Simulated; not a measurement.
# Sb2Na6Fe, PBE: a self-consistent calculation at fixed positions

Program: an electronic-structure code (development build), plane waves with its own PAW datasets. The cell is a known structure type with other elements put in, at an estimated volume. It was generated, and needn't be a real material.

## Input

Lengths are in Å, energies in eV and positions fractional. Keys for the starting density, mixing and convergence are left out.

```yaml
crystal:
  lattice:
    - [7.749875, 0.0, 0.0]
    - [-3.874937, 6.711593, 0.0]
    - [0.0, 0.0, 3.968396]
  atoms:
    - { symbol: Sb, position: [0.3333, 0.6667, 0.0] }
    - { symbol: Sb, position: [0.6667, 0.3333, 0.0] }
    - { symbol: Na, position: [0.599, 0.0, 0.5] }
    - { symbol: Na, position: [0.401, 0.401, 0.5] }
    - { symbol: Na, position: [0.0, 0.599, 0.5] }
    - { symbol: Fe, position: [0.0, 0.0, 0.5] }
    - { symbol: Na, position: [0.235, 0.0, 0.0] }
    - { symbol: Na, position: [0.765, 0.765, 0.0] }
    - { symbol: Na, position: [0.0, 0.235, 0.0] }
kpoints:
  mp_grid: { grid: [3, 3, 5], shift: [0.0, 0.0, 0.0] }
magnetization:
  spin_polarized: false
scf:
  occupations: { method: gaussian, width: 0.1911 }
  lower_state_search: "off"
hamiltonian:
  pseudopotentials: { kind: paw }
  xc: pbe
basis:
  ecutwfc: 420
```

## Result

- Free energy: -26364.3600 eV per cell, -2929.3733 eV per atom (its zero depends on the PAW datasets)
- Energy extrapolated to zero smearing: -26364.1641 eV per cell
- Valence electrons: 100
- k-points at the start of the run: 12
- Spin: not polarised

Electrons near each atom are the smooth valence density's integral over a sphere (radii in Å: Sb 1.40, Na 1.40, Fe 1.40). The spheres may overlap, only waves up to 11 Å⁻¹ are summed, and the values aren't ionic charges.

| Atom | Electrons |
|---|---|
| Sb 1 | 13.13 |
| Sb 2 | 13.13 |
| Na 3 | 8.36 |
| Na 4 | 8.36 |
| Na 5 | 8.36 |
| Fe 6 | 15.31 |
| Na 7 | 8.45 |
| Na 8 | 8.45 |
| Na 9 | 8.45 |

Long-wave Fourier components of the smooth valence density, as its integral over the cell times exp(-iG·r), in electrons:

| h k l | d, Å | Re | Im |
|---|---|---|---|
| 1 0 0 | 6.712 | 6.17 | 0.00 |
| 0 1 0 | 6.712 | 6.17 | 0.00 |
| 1 -1 0 | 6.712 | 6.16 | 0.00 |
| 0 0 1 | 3.968 | 8.76 | 0.00 |
| 1 1 0 | 3.875 | 19.2 | 2.28 |
| 1 -2 0 | 3.875 | 19.2 | 2.28 |
| 2 -1 0 | 3.875 | 19.2 | -2.28 |
| 0 1 1 | 3.416 | -9.44 | 0.00 |
| 0 1 -1 | 3.416 | -9.44 | 0.00 |
| 1 0 1 | 3.416 | -9.44 | 0.00 |
| 1 0 -1 | 3.416 | -9.44 | 0.00 |
| 1 -1 1 | 3.416 | -9.45 | 0.00 |
| 1 -1 -1 | 3.416 | -9.45 | 0.00 |
| 2 0 0 | 3.356 | 7.21 | 0.00 |

This state isn't known to be the ground state.
